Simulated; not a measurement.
# O8Re2Bi2, PBE: a self-consistent calculation at fixed positions

Program: an electronic-structure code (development build), plane waves with its own PAW datasets. The cell is disordered. It was generated, and needn't be a real material.

## Input

Lengths are in Å, energies in eV and positions fractional. Keys for the starting density, mixing and convergence are left out.

```yaml
crystal:
  lattice:
    - [5.625361, -0.084858, -0.368093]
    - [-0.233974, 6.075754, 0.193711]
    - [0.205222, 0.403095, 5.10913]
  atoms:
    - { symbol: O, position: [0.29472, 0.867015, 0.222499] }
    - { symbol: O, position: [0.3733, 0.592816, 0.010264] }
    - { symbol: O, position: [0.152911, 0.154829, 0.137613] }
    - { symbol: O, position: [0.044728, 0.174456, 0.76412] }
    - { symbol: Re, position: [0.69063, 0.910238, 0.99244] }
    - { symbol: Re, position: [0.796796, 0.412852, 0.019496] }
    - { symbol: Bi, position: [0.958531, 0.677029, 0.489794] }
    - { symbol: Bi, position: [0.446117, 0.459426, 0.489481] }
    - { symbol: O, position: [0.755482, 0.143187, 0.471915] }
    - { symbol: O, position: [0.551827, 0.866798, 0.522914] }
    - { symbol: O, position: [0.287103, 0.061846, 0.498718] }
    - { symbol: O, position: [0.24261, 0.850071, 0.808826] }
kpoints:
  mp_grid: { grid: [3, 3, 4], shift: [0.0, 0.0, 0.0] }
magnetization:
  spin_polarized: false
scf:
  occupations: { method: fermi_dirac }
  lower_state_search: "off"
hamiltonian:
  pseudopotentials: { kind: paw }
  xc: pbe
basis:
  ecutwfc: 420
```

## Result

- Free energy: -51032.7501 eV per cell, -4252.7292 eV per atom (its zero depends on the PAW datasets)
- Energy extrapolated to zero smearing: -51032.5342 eV per cell
- Valence electrons: 108
- k-points at the start of the run: 19
- Spin: not polarised

Electrons near each atom are the smooth valence density's integral over a sphere (radii in Å: O 0.95, Re 1.40, Bi 1.40). The spheres may overlap, only waves up to 11 Å⁻¹ are summed, and the values aren't ionic charges.

| Atom | Electrons |
|---|---|
| O 1 | 5.30 |
| O 2 | 5.34 |
| O 3 | 5.23 |
| O 4 | 5.24 |
| Re 5 | 12.82 |
| Re 6 | 13.00 |
| Bi 7 | 12.66 |
| Bi 8 | 12.57 |
| O 9 | 5.28 |
| O 10 | 5.35 |
| O 11 | 5.28 |
| O 12 | 5.28 |

Long-wave Fourier components of the smooth valence density, as its integral over the cell times exp(-iG·r), in electrons:

| h k l | d, Å | Re | Im |
|---|---|---|---|
| 0 1 0 | 6.039 | 2.67 | 7.87 |
| 1 0 0 | 5.628 | -3.51 | 3.63 |
| 0 0 1 | 5.098 | -3.19 | -1.97 |
| 1 -1 0 | 4.231 | -1.71 | 0.24 |
| 0 1 1 | 4.120 | 2.18 | -0.28 |
| 1 1 0 | 4.013 | 3.63 | -9.74 |
| 1 0 -1 | 3.817 | 3.86 | 5.88 |
| 1 0 1 | 3.740 | 2.48 | 11.8 |
| 0 1 -1 | 3.704 | 2.44 | -4.19 |
| 1 -1 -1 | 3.411 | -1.13 | 10.4 |
| 1 1 1 | 3.244 | 1.88 | -13.6 |
| 1 -1 1 | 3.119 | -8.43 | 11.5 |
| 1 1 -1 | 3.069 | 1.78 | -15.0 |
| 0 2 0 | 3.019 | 6.59 | 5.88 |

This state isn't known to be the ground state.
